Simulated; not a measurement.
# Ba2CdMgF8, r2SCAN: a self-consistent calculation at fixed positions

Program: an electronic-structure code (development build), plane waves with its own PAW datasets. The cell is a crystal's, with a point defect. It was generated, and needn't be a real material.

## Input

Lengths are in Å, energies in eV and positions fractional. Keys for the starting density, mixing and convergence are left out.

```yaml
crystal:
  lattice:
    - [4.137589, -0.018294, 0.003395]
    - [2.100911, -7.372831, -0.065216]
    - [-0.00479, -0.053776, -5.816723]
  atoms:
    - { symbol: Ba, position: [0.848675, 0.283257, 0.474172] }
    - { symbol: Ba, position: [0.166788, 0.704309, 0.974786] }
    - { symbol: Cd, position: [0.410037, 0.1678, 0.030432] }
    - { symbol: Mg, position: [0.580891, 0.816372, 0.500067] }
    - { symbol: F, position: [0.369311, 0.373741, 0.196543] }
    - { symbol: F, position: [0.721746, 0.62048, 0.700384] }
    - { symbol: F, position: [0.320887, 0.360572, 0.728182] }
    - { symbol: F, position: [0.648217, 0.665911, 0.169058] }
    - { symbol: F, position: [0.490244, 0.011438, 0.292891] }
    - { symbol: F, position: [0.557044, 0.950423, 0.807622] }
    - { symbol: F, position: [0.854471, 0.188323, 0.029162] }
    - { symbol: F, position: [0.08138, 0.835509, 0.485802] }
kpoints:
  mp_grid: { grid: [5, 3, 3], shift: [0.5, 0.0, 0.0] }
magnetization:
  spin_polarized: false
scf:
  occupations: { method: gaussian, width: 0.0112 }
  lower_state_search: "off"
hamiltonian:
  pseudopotentials: { kind: paw }
  xc: r2scan
total_charge: -1
basis:
  ecutwfc: 500
```

## Result

- Free energy: -28606.3837 eV per cell, -2383.8653 eV per atom (its zero depends on the PAW datasets)
- Energy extrapolated to zero smearing: -28606.3835 eV per cell
- Valence electrons: 107
- k-points at the start of the run: 23
- Spin: not polarised

Electrons near each atom are the smooth valence density's integral over a sphere (radii in Å: Ba 1.40, Cd 1.40, Mg 1.40, F 0.96). The spheres may overlap, only waves up to 11 Å⁻¹ are summed, and the values aren't ionic charges.

| Atom | Electrons |
|---|---|
| Ba 1 | 7.40 |
| Ba 2 | 7.47 |
| Cd 3 | 19.90 |
| Mg 4 | 10.02 |
| F 5 | 6.89 |
| F 6 | 6.80 |
| F 7 | 6.76 |
| F 8 | 6.80 |
| F 9 | 6.88 |
| F 10 | 6.79 |
| F 11 | 6.85 |
| F 12 | 6.76 |

Long-wave Fourier components of the smooth valence density, as its integral over the cell times exp(-iG·r), in electrons:

| h k l | d, Å | Re | Im |
|---|---|---|---|
| 0 1 0 | 7.362 | 10.7 | -6.21 |
| 0 0 1 | 5.816 | 11.6 | -4.40 |
| 0 1 1 | 4.605 | -3.47 | -24.4 |
| 0 1 -1 | 4.524 | 8.92 | -16.0 |
| 1 1 0 | 3.992 | -22.7 | 5.26 |
| 1 0 0 | 3.974 | -28.9 | -0.28 |
| 0 2 0 | 3.681 | -21.2 | -3.54 |
| 1 1 1 | 3.296 | -6.06 | 10.4 |
| 1 0 -1 | 3.291 | -7.75 | -14.7 |
| 1 1 -1 | 3.287 | -6.65 | 14.6 |
| 1 0 1 | 3.271 | -12.1 | -4.78 |
| 1 2 0 | 3.177 | 5.10 | 2.43 |
| 1 -1 0 | 3.150 | 2.97 | -5.27 |
| 0 2 1 | 3.137 | -9.35 | -24.5 |

This state isn't known to be the ground state.
